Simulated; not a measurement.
# Ge2, a composed functional: a self-consistent calculation at fixed positions

Program: an electronic-structure code (development build), plane waves with its own PAW datasets. The cell is a known structure type with other elements put in, at an estimated volume. It was generated, and needn't be a real material.

## Input

Lengths are in Å, energies in eV and positions fractional. Keys for the starting density, mixing and convergence are left out.

```yaml
crystal:
  lattice:
    - [-0.00452484, 3.59018371, 0.00397035]
    - [3.58005867, -0.00452484, 0.0014895]
    - [1.78659766, 1.78971305, -2.82980664]
  atoms:
    - { symbol: Ge, position: [0.454329, 0.425141, 0.158725] }
    - { symbol: Ge, position: [0.94622, 0.996432, 0.997431] }
kpoints:
  mp_grid: { grid: [6, 6, 6], shift: [0.5, 0.0, 0.0] }
magnetization:
  spin_polarized: false
scf:
  occupations: { method: cold, width: 0.0111 }
  lower_state_search: "off"
hamiltonian:
  pseudopotentials: { kind: paw }
  xc: { exchange: { b88: 0.44, slater: 0.56 }, correlation: lda }
basis:
  ecutwfc: 420
```

## Result

- Free energy: -8540.5653 eV per cell, -4270.2827 eV per atom (its zero depends on the PAW datasets)
- Energy extrapolated to zero smearing: -8540.5653 eV per cell
- Valence electrons: 28
- k-points at the start of the run: 108
- Spin: not polarised

Electrons near each atom are the smooth valence density's integral over a sphere (radii in Å: Ge 1.40). The spheres may overlap, only waves up to 11 Å⁻¹ are summed, and the values aren't ionic charges.

| Atom | Electrons |
|---|---|
| Ge 1 | 13.15 |
| Ge 2 | 13.16 |

Long-wave Fourier components of the smooth valence density, as its integral over the cell times exp(-iG·r), in electrons:

| h k l | d, Å | Re | Im |
|---|---|---|---|
| 1 0 0 | 3.035 | -0.15 | 0.48 |
| 1 0 1 | 3.030 | 1.76 | 9.78 |
| 0 1 0 | 3.027 | 1.06 | -4.21 |
| 0 1 1 | 3.025 | 1.32 | 5.29 |
| 0 0 1 | 2.833 | 14.4 | -7.71 |
| 1 -1 0 | 2.538 | 16.9 | 1.12 |
| 1 1 1 | 2.532 | 16.6 | 1.13 |
| 1 -1 -1 | 1.891 | 11.4 | 7.08 |
| 1 1 0 | 1.890 | 11.5 | 7.18 |
| 1 -1 1 | 1.889 | 9.22 | -4.17 |
| 1 1 2 | 1.886 | 8.69 | -3.90 |
| 2 0 1 | 1.795 | 11.2 | 1.51 |
| 0 2 1 | 1.790 | 13.2 | 0.03 |
| 1 0 -1 | 1.673 | 4.06 | -3.92 |

This state isn't known to be the ground state.
